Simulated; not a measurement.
# Cs4Sn2As4, r2SCAN: a self-consistent calculation at fixed positions

Program: an electronic-structure code (development build), plane waves with its own PAW datasets. The cell is strained, with displaced atoms. It was generated, and needn't be a real material.

## Input

Lengths are in Å, energies in eV and positions fractional. Keys for the starting density, mixing and convergence are left out.

```yaml
crystal:
  lattice:
    - [0.016901, -0.004687, 6.820154]
    - [7.189049, -3.759654, 3.430497]
    - [7.189751, 3.793019, -3.394869]
  atoms:
    - { symbol: Cs, position: [0.328126, 0.021514, 0.696519] }
    - { symbol: Cs, position: [0.641929, 0.986574, 0.304005] }
    - { symbol: Cs, position: [0.165749, 0.681203, 0.022072] }
    - { symbol: Cs, position: [0.857166, 0.29402, 0.996871] }
    - { symbol: Sn, position: [0.274258, 0.494154, 0.502897] }
    - { symbol: Sn, position: [0.764516, 0.492159, 0.514973] }
    - { symbol: As, position: [0.313718, 0.794758, 0.417861] }
    - { symbol: As, position: [0.650575, 0.234347, 0.571658] }
    - { symbol: As, position: [0.173918, 0.443437, 0.767137] }
    - { symbol: As, position: [0.822888, 0.5786, 0.230138] }
kpoints:
  mp_grid: { grid: [4, 3, 3], shift: [0.5, 0.0, 0.0] }
magnetization:
  spin_polarized: false
scf:
  occupations: { method: methfessel_paxton, width: 0.1725 }
  lower_state_search: "off"
hamiltonian:
  pseudopotentials: { kind: paw }
  xc: r2scan
basis:
  ecutwfc: 500
```

## Result

- Free energy: -54284.3814 eV per cell, -5428.4381 eV per atom (its zero depends on the PAW datasets)
- Energy extrapolated to zero smearing: -54284.3814 eV per cell
- Valence electrons: 124
- k-points at the start of the run: 18
- Spin: not polarised

Electrons near each atom are the smooth valence density's integral over a sphere (radii in Å: Cs 1.40, Sn 1.40, As 1.40). The spheres may overlap, only waves up to 11 Å⁻¹ are summed, and the values aren't ionic charges.

| Atom | Electrons |
|---|---|
| Cs 1 | 6.70 |
| Cs 2 | 6.70 |
| Cs 3 | 6.70 |
| Cs 4 | 6.70 |
| Sn 5 | 12.46 |
| Sn 6 | 12.34 |
| As 7 | 14.07 |
| As 8 | 14.27 |
| As 9 | 14.14 |
| As 10 | 14.10 |

Long-wave Fourier components of the smooth valence density, as its integral over the cell times exp(-iG·r), in electrons:

| h k l | d, Å | Re | Im |
|---|---|---|---|
| 0 1 1 | 7.189 | 34.4 | -1.34 |
| 0 0 1 | 6.696 | -36.5 | -0.26 |
| 0 1 0 | 6.670 | -35.4 | -0.45 |
| 1 1 0 | 6.174 | -0.36 | 1.05 |
| 1 0 -1 | 6.150 | 2.04 | 0.81 |
| 1 1 -1 | 5.064 | 2.36 | -0.79 |
| 1 0 0 | 5.057 | -1.45 | -2.30 |
| 1 1 1 | 4.149 | -25.6 | -0.10 |
| 1 2 0 | 4.141 | 24.9 | -5.33 |
| 1 0 -2 | 4.139 | -26.0 | 0.23 |
| 1 -1 -1 | 4.123 | 23.4 | 4.66 |
| 0 1 2 | 4.055 | -22.8 | 0.87 |
| 0 2 1 | 4.038 | -20.7 | -2.78 |
| 1 2 1 | 3.931 | -1.23 | -0.49 |

This state isn't known to be the ground state.
